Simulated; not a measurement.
# O6NiSr2Mo, PBE +U: a self-consistent calculation at fixed positions

Program: an electronic-structure code (development build), plane waves with its own PAW datasets. The cell is a slab in vacuum. It was generated, and needn't be a real material.

## Input

Lengths are in Å, energies in eV and positions fractional. Keys for the starting density, mixing and convergence are left out.

```yaml
crystal:
  lattice:
    - [5.413837, 0.0, 0.0]
    - [2.457454, 4.866699, 0.0]
    - [0.0, 0.0, 20.8981605]
  atoms:
    - { symbol: O, position: [0.356769, 0.798667, 0.46727049] }
    - { symbol: O, position: [0.489186, 0.592301, 0.56115319] }
    - { symbol: O, position: [0.923316, 0.648948, 0.57983456] }
    - { symbol: O, position: [0.849309, 0.868854, 0.46363628] }
    - { symbol: O, position: [0.830178, 0.366701, 0.46487844] }
    - { symbol: O, position: [0.498482, 0.102372, 0.59326564] }
    - { symbol: Ni, position: [0.613997, 0.754989, 0.5152895], spin: 2.0 }
    - { symbol: Sr, position: [0.36083, 0.341691, 0.46959914] }
    - { symbol: Sr, position: [0.932318, 0.091473, 0.58195137] }
    - { symbol: Mo, position: [0.022322, 0.045478, 0.40673436], spin: -2.0 }
kpoints:
  mp_grid: { grid: [4, 4, 1], shift: [0.0, 0.0, 0.0] }
magnetization:
  spin_polarized: true
scf:
  occupations: { method: gaussian, width: 0.0168 }
hamiltonian:
  pseudopotentials: { kind: paw }
  xc: pbe
  hubbard:
    projectors: all-electron-ortho-atomic
    sites: [{ species: Mo, l: d, u_eff: 0.84 }]
efield:
  axis: 3
  dipole_correction: true
basis:
  ecutwfc: 420
```

## Result

- Free energy: -21281.2964 eV per cell, -2128.1296 eV per atom (its zero depends on the PAW datasets)
- Energy extrapolated to zero smearing: -21281.2960 eV per cell
- Valence electrons: 88
- k-points at the start of the run: 10
- Spin: collinear
- Total spin moment of the cell: about 0.0 μB

Electrons near each atom are the smooth valence density's integral over a sphere (radii in Å: O 0.95, Ni 1.38, Sr 1.40, Mo 1.40). The spheres may overlap, only waves up to 11 Å⁻¹ are summed, and the values aren't ionic charges. The spin moments are the program's own, from other spheres that don't overlap.

| Atom | Electrons | Spin moment, μB |
|---|---|---|
| O 1 | 5.76 | 0.06 |
| O 2 | 5.61 | 0.35 |
| O 3 | 5.40 | 0.63 |
| O 4 | 5.61 | 0.03 |
| O 5 | 5.60 | 0.01 |
| O 6 | 5.38 | 0.81 |
| Ni 7 | 19.33 | 0.70 |
| Sr 8 | 8.06 | -0.01 |
| Sr 9 | 8.05 | -0.01 |
| Mo 10 | 12.60 | -1.31 |

Eigenvalues of the Hubbard occupation matrices (spin up; spin down):

- Mo 10 4d: 0.17 0.19 0.20 0.25 0.31; 0.41 0.46 0.82 0.87 0.96

Long-wave Fourier components of the smooth valence density, as its integral over the cell times exp(-iG·r), in electrons:

| h k l | d, Å | Re | Im |
|---|---|---|---|
| 0 0 1 | 20.898 | -80.7 | 1.67 |
| 0 0 2 | 10.449 | 61.3 | -2.84 |
| 0 0 3 | 6.966 | -36.5 | 2.86 |
| 0 0 4 | 5.224 | 13.7 | -1.23 |
| 0 1 0 | 4.867 | 11.1 | 12.4 |
| 1 0 0 | 4.833 | -3.09 | 13.5 |
| 0 1 1 | 4.740 | -11.3 | -16.4 |
| 0 1 -1 | 4.740 | -5.87 | -9.77 |
| 1 0 1 | 4.708 | 0.95 | -19.4 |
| 1 0 -1 | 4.708 | 8.85 | -6.50 |
| 1 1 0 | 4.627 | 2.73 | -11.6 |
| 1 1 1 | 4.518 | -3.66 | 4.93 |
| 1 1 -1 | 4.518 | 1.18 | 17.8 |
| 0 1 2 | 4.412 | 7.20 | 20.2 |

This state isn't known to be the ground state.
